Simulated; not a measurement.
# Zr9As9, PBE: a self-consistent calculation at fixed positions

Program: an electronic-structure code (development build), plane waves with its own PAW datasets. The cell is a slab in vacuum. It was generated, and needn't be a real material.

## Input

Lengths are in Å, energies in eV and positions fractional. Keys for the starting density, mixing and convergence are left out.

```yaml
crystal:
  lattice:
    - [3.8315, 0.0, 0.0]
    - [1.885675, -3.328013, 0.0]
    - [0.0, 0.0, 38.561297]
  atoms:
    - { symbol: Zr, position: [0.577932, 0.548618, 0.01895] }
    - { symbol: Zr, position: [0.912649, 0.905164, 0.101875] }
    - { symbol: Zr, position: [0.232387, 0.246496, 0.183116] }
    - { symbol: Zr, position: [0.600999, 0.558436, 0.262861] }
    - { symbol: Zr, position: [0.891963, 0.872123, 0.348977] }
    - { symbol: Zr, position: [0.229916, 0.168358, 0.425665] }
    - { symbol: Zr, position: [0.565331, 0.511467, 0.508904] }
    - { symbol: Zr, position: [0.896993, 0.853009, 0.590398] }
    - { symbol: Zr, position: [0.22403, 0.134494, 0.672085] }
    - { symbol: As, position: [0.251221, 0.224133, 0.058944] }
    - { symbol: As, position: [0.562036, 0.557, 0.143903] }
    - { symbol: As, position: [0.907453, 0.90553, 0.220834] }
    - { symbol: As, position: [0.202068, 0.218524, 0.306092] }
    - { symbol: As, position: [0.609522, 0.497466, 0.38581] }
    - { symbol: As, position: [0.883168, 0.876491, 0.468613] }
    - { symbol: As, position: [0.230652, 0.160346, 0.549842] }
    - { symbol: As, position: [0.557219, 0.509942, 0.630683] }
    - { symbol: As, position: [0.889323, 0.799668, 0.715059] }
kpoints:
  mp_grid: { grid: [5, 5, 1], shift: [0.0, 0.5, 0.0] }
magnetization:
  spin_polarized: false
scf:
  occupations: { method: fermi_dirac }
  lower_state_search: "off"
hamiltonian:
  pseudopotentials: { kind: paw }
  xc: pbe
basis:
  ecutwfc: 420
```

## Result

- Free energy: -81375.7661 eV per cell, -4520.8759 eV per atom (its zero depends on the PAW datasets)
- Energy extrapolated to zero smearing: -81375.5920 eV per cell
- Valence electrons: 243
- k-points at the start of the run: 13
- Spin: not polarised

Electrons near each atom are the smooth valence density's integral over a sphere (radii in Å: Zr 1.40, As 1.40). The spheres may overlap, only waves up to 11 Å⁻¹ are summed, and the values aren't ionic charges.

| Atom | Electrons |
|---|---|
| Zr 1 | 9.88 |
| Zr 2 | 10.01 |
| Zr 3 | 10.17 |
| Zr 4 | 10.03 |
| Zr 5 | 10.14 |
| Zr 6 | 10.08 |
| Zr 7 | 10.08 |
| Zr 8 | 10.09 |
| Zr 9 | 10.01 |
| As 10 | 14.38 |
| As 11 | 14.45 |
| As 12 | 14.48 |
| As 13 | 14.36 |
| As 14 | 14.56 |
| As 15 | 14.41 |
| As 16 | 14.44 |
| As 17 | 14.43 |
| As 18 | 13.94 |

Long-wave Fourier components of the smooth valence density, as its integral over the cell times exp(-iG·r), in electrons:

| h k l | d, Å | Re | Im |
|---|---|---|---|
| 0 0 1 | 38.561 | -52.7 | -57.3 |
| 0 0 2 | 19.281 | 4.12 | -51.6 |
| 0 0 3 | 12.854 | 15.1 | -13.2 |
| 0 0 4 | 9.640 | -5.44 | 0.68 |
| 0 0 5 | 7.712 | -5.54 | -11.1 |
| 0 0 6 | 6.427 | 4.21 | -20.0 |
| 0 0 7 | 5.509 | 3.32 | -6.48 |
| 0 0 8 | 4.820 | -3.28 | -0.64 |
| 0 0 9 | 4.285 | -10.2 | -8.37 |
| 0 0 10 | 3.856 | -0.79 | -10.7 |
| 0 0 11 | 3.506 | 2.94 | -5.82 |
| 1 0 0 | 3.334 | 2.95 | 4.56 |
| 0 1 0 | 3.328 | 0.85 | -1.05 |
| 1 0 1 | 3.321 | -7.06 | -4.00 |

This state isn't known to be the ground state.
